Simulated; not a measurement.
# O6B2Tl6, PBE: a self-consistent calculation at fixed positions

Program: an electronic-structure code (development build), plane waves with its own PAW datasets. The cell is a slab in vacuum. It was generated, and needn't be a real material.

## Input

Lengths are in Å, energies in eV and positions fractional. Keys for the starting density, mixing and convergence are left out.

```yaml
crystal:
  lattice:
    - [3.760105, 0.0, 0.0]
    - [-0.070581, 9.255858, 0.0]
    - [0.0, 0.0, 24.9517154]
  atoms:
    - { symbol: O, position: [0.787427, 0.052052, 0.41270026] }
    - { symbol: O, position: [0.262444, 0.54458, 0.3594003] }
    - { symbol: O, position: [0.81048, 0.177118, 0.49997443] }
    - { symbol: O, position: [0.255033, 0.801318, 0.36620234] }
    - { symbol: O, position: [0.78952, 0.313894, 0.41476738] }
    - { symbol: O, position: [0.381998, 0.207242, 0.60334908] }
    - { symbol: B, position: [0.816864, 0.180642, 0.44070143] }
    - { symbol: B, position: [0.401167, 0.204442, 0.65934206] }
    - { symbol: Tl, position: [0.896783, 0.900453, 0.64706971] }
    - { symbol: Tl, position: [0.332726, 0.017936, 0.53222724] }
    - { symbol: Tl, position: [0.785603, 0.79873, 0.43617538] }
    - { symbol: Tl, position: [0.291797, 0.469851, 0.45703887] }
    - { symbol: Tl, position: [0.864612, 0.371226, 0.56914871] }
    - { symbol: Tl, position: [0.246812, 0.058105, 0.34065794] }
kpoints:
  mp_grid: { grid: [5, 2, 1], shift: [0.0, 0.0, 0.0] }
magnetization:
  spin_polarized: false
scf:
  occupations: { method: fermi_dirac }
  lower_state_search: "off"
hamiltonian:
  pseudopotentials: { kind: paw }
  xc: pbe
efield:
  axis: 3
  dipole_correction: true
basis:
  ecutwfc: 420
```

## Result

- Free energy: -72372.5964 eV per cell, -5169.4712 eV per atom (its zero depends on the PAW datasets)
- Energy extrapolated to zero smearing: -72372.4514 eV per cell
- Valence electrons: 120
- k-points at the start of the run: 6
- Spin: not polarised

Electrons near each atom are the smooth valence density's integral over a sphere (radii in Å: O 0.95, B 1.15, Tl 1.40). The spheres may overlap, only waves up to 11 Å⁻¹ are summed, and the values aren't ionic charges.

| Atom | Electrons |
|---|---|
| O 1 | 5.79 |
| O 2 | 5.16 |
| O 3 | 5.70 |
| O 4 | 5.31 |
| O 5 | 5.71 |
| O 6 | 5.73 |
| B 7 | 4.85 |
| B 8 | 3.03 |
| Tl 9 | 11.12 |
| Tl 10 | 11.17 |
| Tl 11 | 11.15 |
| Tl 12 | 11.14 |
| Tl 13 | 11.19 |
| Tl 14 | 11.12 |

Long-wave Fourier components of the smooth valence density, as its integral over the cell times exp(-iG·r), in electrons:

| h k l | d, Å | Re | Im |
|---|---|---|---|
| 0 0 1 | 24.952 | -96.2 | -11.3 |
| 0 0 2 | 12.476 | 42.2 | 16.2 |
| 0 1 0 | 9.256 | 21.7 | -14.2 |
| 0 1 1 | 8.678 | -8.37 | 15.3 |
| 0 1 -1 | 8.678 | -18.7 | 12.2 |
| 0 0 3 | 8.317 | 5.84 | -13.2 |
| 0 1 2 | 7.434 | -13.3 | -15.7 |
| 0 1 -2 | 7.434 | 7.13 | -9.23 |
| 0 0 4 | 6.238 | -23.4 | 6.49 |
| 0 1 3 | 6.186 | 26.5 | 14.2 |
| 0 1 -3 | 6.186 | -0.92 | 5.65 |
| 0 1 4 | 5.173 | -21.4 | -9.57 |
| 0 1 -4 | 5.173 | 5.83 | -1.21 |
| 0 0 5 | 4.990 | 14.1 | -1.56 |

This state isn't known to be the ground state.
